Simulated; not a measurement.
# CaIF, PBE: a self-consistent calculation at fixed positions

Program: an electronic-structure code (development build), plane waves with its own PAW datasets. The system is an isolated atom, molecule or cluster in a periodic box.

## Input

Lengths are in Å, energies in eV and positions fractional. Keys for the starting density, mixing and convergence are left out.

```yaml
crystal:
  lattice:
    - [8.775236, 0.0, 0.0]
    - [0.0, 11.684727, 0.0]
    - [0.0, 0.0, 10.494558]
  atoms:
    - { symbol: Ca, position: [0.564697167, 0.422927549, 0.424739908], spin: 1.0 }
    - { symbol: I, position: [0.44389486, 0.671201185, 0.392932583] }
    - { symbol: F, position: [0.435302833, 0.328798815, 0.607067417] }
kpoints:
  mp_grid: { grid: [1, 1, 1], shift: [0.0, 0.0, 0.0] }
magnetization:
  spin_polarized: true
scf:
  occupations: { method: fermi_dirac }
hamiltonian:
  pseudopotentials: { kind: paw }
  xc: pbe
basis:
  ecutwfc: 420
total_charge: 1
```

## Result

- Free energy: -10133.4177 eV per cell, -3377.8059 eV per atom (its zero depends on the PAW datasets)
- Energy extrapolated to zero smearing: -10133.3157 eV per cell
- Valence electrons: 33
- k-points at the start of the run: 1
- Spin: collinear
- Total spin moment of the cell: about 1.0 μB

Electrons near each atom are the smooth valence density's integral over a sphere (radii in Å: Ca 1.40, I 1.40, F 0.96). The spheres may overlap, only waves up to 11 Å⁻¹ are summed, and the values aren't ionic charges. The spin moments are the program's own, from other spheres that don't overlap.

| Atom | Electrons | Spin moment, μB |
|---|---|---|
| Ca 1 | 8.17 | -0.01 |
| I 2 | 14.91 | 0.48 |
| F 3 | 6.51 | 0.26 |

Long-wave Fourier components of the smooth valence density, as its integral over the cell times exp(-iG·r), in electrons:

| h k l | d, Å | Re | Im |
|---|---|---|---|
| 0 1 0 | 11.685 | -18.7 | 4.02 |
| 0 0 1 | 10.495 | -25.7 | -9.27 |
| 1 0 0 | 8.775 | -29.0 | -5.06 |
| 0 1 1 | 7.808 | 25.5 | 3.35 |
| 0 1 -1 | 7.808 | 4.15 | -8.21 |
| 1 1 0 | 7.017 | 19.9 | -2.38 |
| 1 -1 0 | 7.017 | 12.9 | 4.56 |
| 1 0 1 | 6.732 | 22.4 | 11.5 |
| 1 0 -1 | 6.732 | 22.7 | -4.62 |
| 0 2 0 | 5.842 | -7.08 | -0.29 |
| 1 1 1 | 5.833 | -25.7 | -8.26 |
| 1 1 -1 | 5.833 | -5.86 | 11.4 |
| 1 -1 1 | 5.833 | -1.40 | -2.90 |
| 1 -1 -1 | 5.833 | -19.2 | -2.36 |

This state isn't known to be the ground state.
